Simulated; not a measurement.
# LuZn, r2SCAN with spin-orbit coupling: a self-consistent calculation at fixed positions

Program: an electronic-structure code (development build), plane waves with its own PAW datasets. The cell matches entry 1523860 of the Crystallography Open Database, at 1.008 times its volume per atom.

## Input

Lengths are in Å, energies in eV and positions fractional. Keys for the starting density, mixing and convergence are left out.

```yaml
crystal:
  lattice:
    - [3.500877, 0.0, 0.0]
    - [0.0, 3.500877, 0.0]
    - [0.0, 0.0, 3.500877]
  atoms:
    - { symbol: Lu, position: [0.0, 0.0, 0.0] }
    - { symbol: Zn, position: [0.5, 0.5, 0.5] }
kpoints:
  mp_grid: { grid: [5, 5, 5], shift: [0.0, 0.0, 0.0] }
magnetization:
  noncollinear: true
  spin_orbit: true
scf:
  occupations: { method: gaussian, width: 0.0557 }
hamiltonian:
  pseudopotentials: { kind: paw_fr }
  xc: r2scan
basis:
  ecutwfc: 500
```

## Result

- Free energy: -18043.0376 eV per cell, -9021.5188 eV per atom (its zero depends on the PAW datasets)
- Energy extrapolated to zero smearing: -18043.0359 eV per cell
- Valence electrons: 37
- k-points at the start of the run: 10
- Spin: spinor wavefunctions, with every site's spin moment under 0.01 μB

Electrons near each atom are the smooth valence density's integral over a sphere (radii in Å: Lu 1.40, Zn 1.40). The spheres may overlap, only waves up to 11 Å⁻¹ are summed, and the values aren't ionic charges.

| Atom | Electrons |
|---|---|
| Lu 1 | 22.75 |
| Zn 2 | 11.26 |

Long-wave Fourier components of the smooth valence density, as its integral over the cell times exp(-iG·r), in electrons:

| h k l | d, Å | Re | Im |
|---|---|---|---|
| 0 0 1 | 3.501 | 9.41 | 0.00 |
| 0 1 0 | 3.501 | 9.41 | 0.00 |
| 1 0 0 | 3.501 | 9.41 | 0.00 |
| 0 1 1 | 2.475 | 22.6 | 0.00 |
| 0 1 -1 | 2.475 | 22.6 | 0.00 |
| 1 0 1 | 2.475 | 22.6 | 0.00 |
| 1 0 -1 | 2.475 | 22.6 | 0.00 |
| 1 1 0 | 2.475 | 22.6 | 0.00 |
| 1 -1 0 | 2.475 | 22.6 | 0.00 |
| 1 1 1 | 2.021 | 6.40 | 0.00 |
| 1 1 -1 | 2.021 | 6.40 | 0.00 |
| 1 -1 1 | 2.021 | 6.40 | 0.00 |
| 1 -1 -1 | 2.021 | 6.40 | 0.00 |
| 0 0 2 | 1.750 | 16.5 | 0.00 |

This state isn't known to be the ground state.
